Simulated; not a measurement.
# O3SrHf, a composed functional: a self-consistent calculation at fixed positions

Program: an electronic-structure code (development build), plane waves with its own PAW datasets. The cell is a known structure type with other elements put in, at an estimated volume. It was generated, and needn't be a real material.

## Input

Lengths are in Å, energies in eV and positions fractional. Keys for the starting density, mixing and convergence are left out.

```yaml
crystal:
  lattice:
    - [4.205738, 0.0, 0.0]
    - [0.0, 4.205738, 0.0]
    - [0.0, 0.0, 4.205738]
  atoms:
    - { symbol: O, position: [0.0, 0.5, 0.5] }
    - { symbol: O, position: [0.5, 0.0, 0.5] }
    - { symbol: O, position: [0.5, 0.5, 0.0] }
    - { symbol: Sr, position: [0.0, 0.0, 0.0] }
    - { symbol: Hf, position: [0.5, 0.5, 0.5] }
kpoints:
  mp_grid: { grid: [4, 4, 4], shift: [0.0, 0.0, 0.0] }
magnetization:
  spin_polarized: false
scf:
  occupations: { method: fermi_dirac, width: 0.0129 }
  lower_state_search: "off"
hamiltonian:
  pseudopotentials: { kind: paw }
  xc: { exchange: r2scan, correlation: pbe }
basis:
  ecutwfc: 500
```

## Result

- Free energy: -21001.7022 eV per cell, -4200.3404 eV per atom (its zero depends on the PAW datasets)
- Energy extrapolated to zero smearing: -21001.7022 eV per cell
- Valence electrons: 54
- k-points at the start of the run: 10
- Spin: not polarised

Electrons near each atom are the smooth valence density's integral over a sphere (radii in Å: O 0.95, Sr 1.40, Hf 1.40). The spheres may overlap, only waves up to 11 Å⁻¹ are summed, and the values aren't ionic charges.

| Atom | Electrons |
|---|---|
| O 1 | 5.77 |
| O 2 | 5.77 |
| O 3 | 5.77 |
| Sr 4 | 7.91 |
| Hf 5 | 24.27 |

Long-wave Fourier components of the smooth valence density, as its integral over the cell times exp(-iG·r), in electrons:

| h k l | d, Å | Re | Im |
|---|---|---|---|
| 0 0 1 | 4.206 | -19.6 | 0.00 |
| 0 1 0 | 4.206 | -19.6 | 0.00 |
| 1 0 0 | 4.206 | -19.6 | 0.00 |
| 0 1 1 | 2.974 | 17.2 | 0.00 |
| 0 1 -1 | 2.974 | 17.2 | 0.00 |
| 1 0 1 | 2.974 | 17.2 | 0.00 |
| 1 0 -1 | 2.974 | 17.2 | 0.00 |
| 1 1 0 | 2.974 | 17.2 | 0.00 |
| 1 -1 0 | 2.974 | 17.2 | 0.00 |
| 1 1 1 | 2.428 | 0.20 | 0.00 |
| 1 1 -1 | 2.428 | 0.20 | 0.00 |
| 1 -1 1 | 2.428 | 0.20 | 0.00 |
| 1 -1 -1 | 2.428 | 0.20 | 0.00 |
| 0 0 2 | 2.103 | 25.4 | 0.00 |

This state isn't known to be the ground state.
